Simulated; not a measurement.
# BiNaF6, PBE: a self-consistent calculation at fixed positions

Program: an electronic-structure code (development build), plane waves with its own PAW datasets. The cell is strained, with displaced atoms. It was generated, and needn't be a real material.

## Input

Lengths are in Å, energies in eV and positions fractional. Keys for the starting density, mixing and convergence are left out.

```yaml
crystal:
  lattice:
    - [5.691367, 0.023171, 0.001064]
    - [-2.825617, 4.736353, -0.032213]
    - [-0.012394, -3.199097, 5.275471]
  atoms:
    - { symbol: Bi, position: [0.02224, 0.017777, 0.006723] }
    - { symbol: Na, position: [0.494788, 0.994892, 0.516978] }
    - { symbol: F, position: [0.407804, 0.198053, 0.183998] }
    - { symbol: F, position: [0.023724, 0.397084, 0.204979] }
    - { symbol: F, position: [0.778838, 0.784279, 0.256081] }
    - { symbol: F, position: [0.62782, 0.798537, 0.80032] }
    - { symbol: F, position: [0.968919, 0.510324, 0.731709] }
    - { symbol: F, position: [0.247366, 0.151036, 0.770401] }
kpoints:
  mp_grid: { grid: [4, 5, 4], shift: [0.5, 0.0, 0.0] }
magnetization:
  spin_polarized: false
scf:
  occupations: { method: fermi_dirac }
  lower_state_search: "off"
hamiltonian:
  pseudopotentials: { kind: paw }
  xc: pbe
basis:
  ecutwfc: 420
```

## Result

- Free energy: -18731.8525 eV per cell, -2341.4816 eV per atom (its zero depends on the PAW datasets)
- Energy extrapolated to zero smearing: -18731.8520 eV per cell
- Valence electrons: 66
- k-points at the start of the run: 40
- Spin: not polarised

Electrons near each atom are the smooth valence density's integral over a sphere (radii in Å: Bi 1.40, Na 1.40, F 0.96). The spheres may overlap, only waves up to 11 Å⁻¹ are summed, and the values aren't ionic charges.

| Atom | Electrons |
|---|---|
| Bi 1 | 13.13 |
| Na 2 | 8.16 |
| F 3 | 6.68 |
| F 4 | 6.73 |
| F 5 | 6.56 |
| F 6 | 6.66 |
| F 7 | 6.57 |
| F 8 | 6.66 |

Long-wave Fourier components of the smooth valence density, as the integral over the cell of the density times exp(-iG·r), in electrons:

| h k l | d, Å | Re | Im |
|---|---|---|---|
| 0 0 1 | 5.254 | 9.91 | 0.84 |
| 1 0 0 | 4.670 | 7.13 | -0.37 |
| 1 -1 0 | 4.638 | 8.73 | -1.43 |
| 0 1 -1 | 4.562 | 8.13 | -5.07 |
| 1 0 -1 | 4.173 | 11.8 | -1.20 |
| 1 -1 1 | 4.152 | 17.6 | -2.87 |
| 0 1 0 | 4.043 | 14.7 | -3.07 |
| 1 0 1 | 3.061 | 14.7 | -3.35 |
| 0 1 -2 | 3.052 | 24.5 | -2.08 |
| 1 -1 -1 | 3.051 | 16.7 | 2.45 |
| 2 -1 0 | 2.846 | -5.35 | 3.92 |
| 1 1 -1 | 2.776 | 0.64 | -0.15 |
| 1 -2 1 | 2.756 | 4.57 | 5.64 |
| 1 0 -2 | 2.659 | -0.28 | -0.63 |

This state isn't known to be the ground state.
